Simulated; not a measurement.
# OH2, r2SCAN: a self-consistent calculation at fixed positions

Program: an electronic-structure code (development build), plane waves with its own PAW datasets. The system is an isolated atom, molecule or cluster in a periodic box.

## Input

Lengths are in Å, energies in eV and positions fractional. Keys for the starting density, mixing and convergence are left out.

```yaml
crystal:
  lattice:
    - [8.911817, 0.0, 0.0]
    - [0.0, 9.829972, 0.0]
    - [0.0, 0.0, 8.983386]
  atoms:
    - { symbol: O, position: [0.526600931, 0.52872634, 0.469627555] }
    - { symbol: H, position: [0.523522052, 0.429181858, 0.493413545] }
    - { symbol: H, position: [0.473399069, 0.570818142, 0.530372445] }
kpoints:
  mp_grid: { grid: [1, 1, 1], shift: [0.0, 0.0, 0.0] }
magnetization:
  spin_polarized: false
scf:
  occupations: { method: cold, width: 0.0672 }
  lower_state_search: "off"
hamiltonian:
  pseudopotentials: { kind: paw }
  xc: r2scan
basis:
  ecutwfc: 500
```

## Result

- Free energy: -599.7543 eV per cell, -199.9181 eV per atom (its zero depends on the PAW datasets)
- Energy extrapolated to zero smearing: -599.7543 eV per cell
- Valence electrons: 8
- k-points at the start of the run: 1
- Spin: not polarised

Electrons near each atom are the smooth valence density's integral over a sphere (radii in Å: O 0.95, H 0.66). The spheres may overlap, only waves up to 11 Å⁻¹ are summed, and the values aren't ionic charges.

| Atom | Electrons |
|---|---|
| O 1 | 6.09 |
| H 2 | 0.96 |
| H 3 | 1.48 |

Long-wave Fourier components of the smooth valence density, as its integral over the cell times exp(-iG·r), in electrons:

| h k l | d, Å | Re | Im |
|---|---|---|---|
| 0 1 0 | 9.830 | -7.51 | 1.15 |
| 0 0 1 | 8.983 | -7.52 | -1.12 |
| 1 0 0 | 8.912 | -7.53 | 1.05 |
| 0 1 1 | 6.631 | 7.23 | -0.01 |
| 0 1 -1 | 6.631 | 6.91 | -2.15 |
| 1 1 0 | 6.602 | 6.95 | -2.08 |
| 1 -1 0 | 6.602 | 7.20 | 0.08 |
| 1 0 1 | 6.327 | 7.27 | 0.07 |
| 1 0 -1 | 6.327 | 6.90 | -2.05 |
| 1 1 1 | 5.320 | -6.88 | 0.98 |
| 1 1 -1 | 5.320 | -6.22 | 2.92 |
| 1 -1 1 | 5.320 | -6.81 | -1.12 |
| 1 -1 -1 | 5.320 | -6.76 | 0.98 |
| 0 2 0 | 4.915 | 6.22 | -2.04 |

This state isn't known to be the ground state.
